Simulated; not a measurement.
# Ca4Si6Ag2, r2SCAN: a self-consistent calculation at fixed positions

Program: an electronic-structure code (development build), plane waves with its own PAW datasets. The cell is disordered. It was generated, and needn't be a real material.

## Input

Lengths are in Å, energies in eV and positions fractional. Keys for the starting density, mixing and convergence are left out.

```yaml
crystal:
  lattice:
    - [8.623217, -0.969649, 0.356456]
    - [-0.837573, 6.389768, 0.735027]
    - [-0.073065, 1.243703, 5.229351]
  atoms:
    - { symbol: Ca, position: [0.134113, 0.214721, 0.44465] }
    - { symbol: Ca, position: [0.503192, 0.443398, 0.468081] }
    - { symbol: Ca, position: [0.698356, 0.62906, 0.887212] }
    - { symbol: Ca, position: [0.092557, 0.778675, 0.997316] }
    - { symbol: Si, position: [0.230199, 0.757441, 0.519893] }
    - { symbol: Si, position: [0.728555, 0.979341, 0.094466] }
    - { symbol: Si, position: [0.89573, 0.330253, 0.104579] }
    - { symbol: Si, position: [0.512723, 0.977403, 0.746399] }
    - { symbol: Si, position: [0.344059, 0.479992, 0.940284] }
    - { symbol: Si, position: [0.948402, 0.775479, 0.477074] }
    - { symbol: Ag, position: [0.828388, 0.324111, 0.614627] }
    - { symbol: Ag, position: [0.461339, 0.090469, 0.185984] }
kpoints:
  mp_grid: { grid: [2, 3, 4], shift: [0.0, 0.5, 0.5] }
magnetization:
  spin_polarized: false
scf:
  occupations: { method: fermi_dirac }
  lower_state_search: "off"
hamiltonian:
  pseudopotentials: { kind: paw }
  xc: r2scan
basis:
  ecutwfc: 500
```

## Result

- Free energy: -26327.2527 eV per cell, -2193.9377 eV per atom (its zero depends on the PAW datasets)
- Energy extrapolated to zero smearing: -26327.1637 eV per cell
- Valence electrons: 102
- k-points at the start of the run: 12
- Spin: not polarised

Electrons near each atom are the smooth valence density's integral over a sphere (radii in Å: Ca 1.40, Si 1.40, Ag 1.40). The spheres may overlap, only waves up to 11 Å⁻¹ are summed, and the values aren't ionic charges.

| Atom | Electrons |
|---|---|
| Ca 1 | 8.49 |
| Ca 2 | 8.47 |
| Ca 3 | 8.60 |
| Ca 4 | 8.51 |
| Si 5 | 3.15 |
| Si 6 | 3.18 |
| Si 7 | 3.24 |
| Si 8 | 3.02 |
| Si 9 | 3.08 |
| Si 10 | 3.23 |
| Ag 11 | 18.09 |
| Ag 12 | 18.07 |

Long-wave Fourier components of the smooth valence density, as its integral over the cell times exp(-iG·r), in electrons:

| h k l | d, Å | Re | Im |
|---|---|---|---|
| 1 0 0 | 8.412 | -6.63 | 9.14 |
| 0 1 0 | 5.909 | -1.40 | -17.3 |
| 1 -1 0 | 5.524 | -14.5 | -17.8 |
| 0 0 1 | 5.036 | -5.58 | -2.87 |
| 0 1 1 | 4.737 | 4.86 | 2.96 |
| 1 0 1 | 4.498 | -23.0 | 10.3 |
| 1 1 0 | 4.353 | -1.21 | -7.97 |
| 1 -1 -1 | 4.351 | 5.44 | -7.47 |
| 2 0 0 | 4.206 | 7.95 | 5.86 |
| 1 0 -1 | 4.164 | 8.82 | -16.1 |
| 1 1 1 | 3.935 | 1.01 | 29.2 |
| 2 -1 0 | 3.917 | -5.42 | 0.73 |
| 2 0 1 | 3.377 | 1.83 | -25.8 |
| 2 -1 -1 | 3.345 | -14.2 | 20.7 |

This state isn't known to be the ground state.
